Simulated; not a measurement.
# Sb2Ni, PBE: a self-consistent calculation at fixed positions

Program: an electronic-structure code (development build), plane waves with its own PAW datasets. The cell is a known structure type with other elements put in, at an estimated volume. It was generated, and needn't be a real material.

## Input

Lengths are in Å, energies in eV and positions fractional. Keys for the starting density, mixing and convergence are left out.

```yaml
crystal:
  lattice:
    - [4.708623, 0.0, 0.0]
    - [0.0, 4.708623, 0.0]
    - [0.0, 0.0, 2.926439]
  atoms:
    - { symbol: Sb, position: [0.0, 0.5, 0.5] }
    - { symbol: Sb, position: [0.5, 0.0, 0.5] }
    - { symbol: Ni, position: [0.0, 0.0, 0.0] }
kpoints:
  mp_grid: { grid: [4, 4, 6], shift: [0.0, 0.0, 0.0] }
magnetization:
  spin_polarized: false
scf:
  occupations: { method: fermi_dirac }
  lower_state_search: "off"
hamiltonian:
  pseudopotentials: { kind: paw }
  xc: pbe
basis:
  ecutwfc: 420
```

## Result

- Free energy: -18808.0481 eV per cell, -6269.3494 eV per atom (its zero depends on the PAW datasets)
- Energy extrapolated to zero smearing: -18808.0090 eV per cell
- Valence electrons: 48
- k-points at the start of the run: 24
- Spin: not polarised

Electrons near each atom are the smooth valence density's integral over a sphere (radii in Å: Sb 1.40, Ni 1.38). The spheres may overlap, only waves up to 11 Å⁻¹ are summed, and the values aren't ionic charges.

| Atom | Electrons |
|---|---|
| Sb 1 | 13.10 |
| Sb 2 | 13.10 |
| Ni 3 | 17.61 |

Long-wave Fourier components of the smooth valence density, as its integral over the cell times exp(-iG·r), in electrons:

| h k l | d, Å | Re | Im |
|---|---|---|---|
| 0 1 0 | 4.709 | 15.9 | 0.00 |
| 1 0 0 | 4.709 | 15.9 | 0.00 |
| 1 1 0 | 3.329 | -4.88 | 0.00 |
| 1 -1 0 | 3.329 | -4.88 | 0.00 |
| 0 0 1 | 2.926 | -3.83 | 0.00 |
| 0 1 1 | 2.486 | 12.3 | 0.00 |
| 0 1 -1 | 2.486 | 12.3 | 0.00 |
| 1 0 1 | 2.486 | 12.3 | 0.00 |
| 1 0 -1 | 2.486 | 12.3 | 0.00 |
| 0 2 0 | 2.354 | 26.0 | 0.00 |
| 2 0 0 | 2.354 | 26.0 | 0.00 |
| 1 1 1 | 2.198 | 24.3 | 0.00 |
| 1 1 -1 | 2.198 | 24.3 | 0.00 |
| 1 -1 1 | 2.198 | 24.3 | 0.00 |

This state isn't known to be the ground state.
